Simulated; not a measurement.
# TmSb, PBE: a self-consistent calculation at fixed positions

Program: an electronic-structure code (development build), plane waves with its own PAW datasets. The cell is a known structure type with other elements put in, then strained and with its atoms displaced. It was generated, and needn't be a real material.

## Input

Lengths are in Å, energies in eV and positions fractional. Keys for the starting density, mixing and convergence are left out.

```yaml
crystal:
  lattice:
    - [-0.023489, 2.990032, 3.06608]
    - [3.041697, 0.031525, 3.011065]
    - [3.151121, 3.044442, -0.077899]
  atoms:
    - { symbol: Tm, position: [0.917225, 0.100207, 0.985686] }
    - { symbol: Sb, position: [0.514019, 0.55043, 0.535417] }
kpoints:
  mp_grid: { grid: [5, 5, 5], shift: [0.0, 0.5, 0.5] }
magnetization:
  spin_polarized: false
scf:
  occupations: { method: fermi_dirac }
  lower_state_search: "off"
hamiltonian:
  pseudopotentials: { kind: paw }
  xc: pbe
basis:
  ecutwfc: 420
```

## Result

- Free energy: -19396.8567 eV per cell, -9698.4284 eV per atom (its zero depends on the PAW datasets)
- Energy extrapolated to zero smearing: -19396.6689 eV per cell
- Valence electrons: 38
- k-points at the start of the run: 63
- Spin: not polarised

Electrons near each atom are the smooth valence density's integral over a sphere (radii in Å: Tm 1.40, Sb 1.40). The spheres may overlap, only waves up to 11 Å⁻¹ are summed, and the values aren't ionic charges.

| Atom | Electrons |
|---|---|
| Tm 1 | 20.96 |
| Sb 2 | 13.37 |

Long-wave Fourier components of the smooth valence density, as its integral over the cell times exp(-iG·r), in electrons:

| h k l | d, Å | Re | Im |
|---|---|---|---|
| 0 0 1 | 3.627 | 7.23 | 3.85 |
| 1 0 0 | 3.541 | 4.78 | 9.45 |
| 1 1 1 | 3.509 | 8.93 | 5.62 |
| 0 1 0 | 3.460 | 4.23 | -6.91 |
| 0 1 1 | 3.105 | 21.6 | -13.0 |
| 1 1 0 | 3.075 | 24.2 | -5.33 |
| 1 0 1 | 3.001 | 21.3 | 6.24 |
| 1 0 -1 | 2.233 | 18.2 | 6.25 |
| 1 1 2 | 2.188 | 16.8 | -3.96 |
| 0 1 -1 | 2.155 | 15.7 | -8.80 |
| 2 1 1 | 2.141 | 15.6 | 1.81 |
| 1 2 1 | 2.140 | 13.6 | -12.6 |
| 1 -1 0 | 2.128 | 11.1 | 12.7 |
| 0 1 2 | 1.903 | 6.08 | -1.04 |

This state isn't known to be the ground state.
